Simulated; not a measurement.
# V2Rb2Br6, a composed functional: a self-consistent calculation at fixed positions

Program: an electronic-structure code (development build), plane waves with its own PAW datasets. The cell is strained, with displaced atoms. It was generated, and needn't be a real material.

## Input

Lengths are in Å, energies in eV and positions fractional. Keys for the starting density, mixing and convergence are left out.

```yaml
crystal:
  lattice:
    - [7.510382, 0.198576, -0.166566]
    - [-3.583219, 6.588229, 0.09608]
    - [-0.141203, 0.012527, 6.457245]
  atoms:
    - { symbol: V, position: [0.006385, 0.003544, 0.942788] }
    - { symbol: V, position: [0.009983, 0.999631, 0.471872] }
    - { symbol: Rb, position: [0.349316, 0.658762, 0.758204] }
    - { symbol: Rb, position: [0.643267, 0.320866, 0.273885] }
    - { symbol: Br, position: [0.179206, 0.347557, 0.253532] }
    - { symbol: Br, position: [0.836572, 0.159703, 0.748537] }
    - { symbol: Br, position: [0.661483, 0.811669, 0.234232] }
    - { symbol: Br, position: [0.843635, 0.716095, 0.725593] }
    - { symbol: Br, position: [0.201049, 0.832109, 0.24841] }
    - { symbol: Br, position: [0.322803, 0.1609, 0.729781] }
kpoints:
  mp_grid: { grid: [3, 3, 3], shift: [0.5, 0.0, 0.5] }
magnetization:
  spin_polarized: false
scf:
  occupations: { method: fermi_dirac }
  lower_state_search: "off"
hamiltonian:
  pseudopotentials: { kind: paw }
  xc: { exchange: r2scan, correlation: pbe }
basis:
  ecutwfc: 500
```

## Result

- Free energy: -29154.5369 eV per cell, -2915.4537 eV per atom (its zero depends on the PAW datasets)
- Energy extrapolated to zero smearing: -29154.3166 eV per cell
- Valence electrons: 86
- k-points at the start of the run: 14
- Spin: not polarised

Electrons near each atom are the smooth valence density's integral over a sphere (radii in Å: V 1.40, Rb 1.40, Br 1.40). The spheres may overlap, only waves up to 11 Å⁻¹ are summed, and the values aren't ionic charges.

| Atom | Electrons |
|---|---|
| V 1 | 11.94 |
| V 2 | 11.77 |
| Rb 3 | 7.44 |
| Rb 4 | 7.44 |
| Br 5 | 6.12 |
| Br 6 | 6.21 |
| Br 7 | 6.12 |
| Br 8 | 6.26 |
| Br 9 | 6.11 |
| Br 10 | 6.18 |

Long-wave Fourier components of the smooth valence density, as its integral over the cell times exp(-iG·r), in electrons:

| h k l | d, Å | Re | Im |
|---|---|---|---|
| 1 0 0 | 6.689 | 19.2 | -2.75 |
| 0 1 0 | 6.681 | 22.9 | 0.92 |
| 0 0 1 | 6.452 | -2.45 | 1.90 |
| 1 -1 0 | 6.397 | 24.0 | 0.97 |
| 1 0 -1 | 4.731 | -1.51 | -4.53 |
| 0 1 1 | 4.654 | -2.49 | 5.22 |
| 1 -1 -1 | 4.638 | 2.54 | -1.20 |
| 0 1 -1 | 4.628 | 2.07 | -2.66 |
| 1 0 1 | 4.561 | 0.43 | 3.77 |
| 1 -1 1 | 4.454 | -4.15 | 6.86 |
| 1 1 0 | 3.920 | 21.9 | 0.11 |
| 2 -1 0 | 3.749 | 21.2 | 0.47 |
| 1 -2 0 | 3.744 | 21.8 | -3.86 |
| 1 1 -1 | 3.378 | 0.07 | -2.54 |

This state isn't known to be the ground state.
